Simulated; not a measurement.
# GeS4SrLi2, PBE: a self-consistent calculation at fixed positions

Program: an electronic-structure code (development build), plane waves with its own PAW datasets. The cell is a slab in vacuum. It was generated, and needn't be a real material.

## Input

Lengths are in Å, energies in eV and positions fractional. Keys for the starting density, mixing and convergence are left out.

```yaml
crystal:
  lattice:
    - [6.159194, 0.0, 0.0]
    - [-2.341673, -5.695183, 0.0]
    - [0.0, 0.0, 22.87710627]
  atoms:
    - { symbol: Ge, position: [0.17115, 0.847481, 0.58636769] }
    - { symbol: S, position: [0.773135, 0.820288, 0.59494777] }
    - { symbol: S, position: [0.069337, 0.40553, 0.58646179] }
    - { symbol: S, position: [0.283162, 0.039439, 0.50343203] }
    - { symbol: S, position: [0.758657, 0.591634, 0.45100358] }
    - { symbol: Sr, position: [0.885781, 0.174951, 0.4697492] }
    - { symbol: Li, position: [0.518353, 0.487484, 0.52687876] }
    - { symbol: Li, position: [0.262183, 0.842399, 0.40505223] }
kpoints:
  mp_grid: { grid: [3, 3, 1], shift: [0.0, 0.0, 0.0] }
magnetization:
  spin_polarized: false
scf:
  occupations: { method: fermi_dirac }
hamiltonian:
  pseudopotentials: { kind: paw }
  xc: pbe
basis:
  ecutwfc: 420
```

## Result

- Free energy: -11860.4196 eV per cell, -1482.5525 eV per atom (its zero depends on the PAW datasets)
- Energy extrapolated to zero smearing: -11860.3411 eV per cell
- Valence electrons: 54
- k-points at the start of the run: 5
- Spin: not polarised

Electrons near each atom are the smooth valence density's integral over a sphere (radii in Å: Ge 1.40, S 1.32, Sr 1.40, Li 1.40). The spheres may overlap, only waves up to 11 Å⁻¹ are summed, and the values aren't ionic charges.

| Atom | Electrons |
|---|---|
| Ge 1 | 12.75 |
| S 2 | 5.08 |
| S 3 | 5.05 |
| S 4 | 5.37 |
| S 5 | 5.19 |
| Sr 6 | 7.97 |
| Li 7 | 2.74 |
| Li 8 | 2.29 |

Long-wave Fourier components of the smooth valence density, as its integral over the cell times exp(-iG·r), in electrons:

| h k l | d, Å | Re | Im |
|---|---|---|---|
| 0 0 1 | 22.877 | -48.4 | 9.08 |
| 0 0 2 | 11.439 | 33.8 | -14.3 |
| 0 0 3 | 7.626 | -15.5 | 13.6 |
| 0 0 4 | 5.719 | -0.76 | -7.59 |
| 1 0 0 | 5.697 | 13.3 | -4.57 |
| 0 1 0 | 5.695 | 7.62 | 8.25 |
| 1 0 1 | 5.528 | -6.34 | 7.81 |
| 1 0 -1 | 5.528 | -16.7 | -0.57 |
| 0 1 1 | 5.527 | -12.2 | -3.71 |
| 0 1 -1 | 5.527 | -1.40 | -8.49 |
| 1 -1 0 | 5.116 | -1.99 | -8.84 |
| 1 0 2 | 5.099 | -2.51 | -7.60 |
| 1 0 -2 | 5.099 | 16.2 | 5.52 |
| 0 1 2 | 5.098 | 13.8 | -3.45 |

This state isn't known to be the ground state.
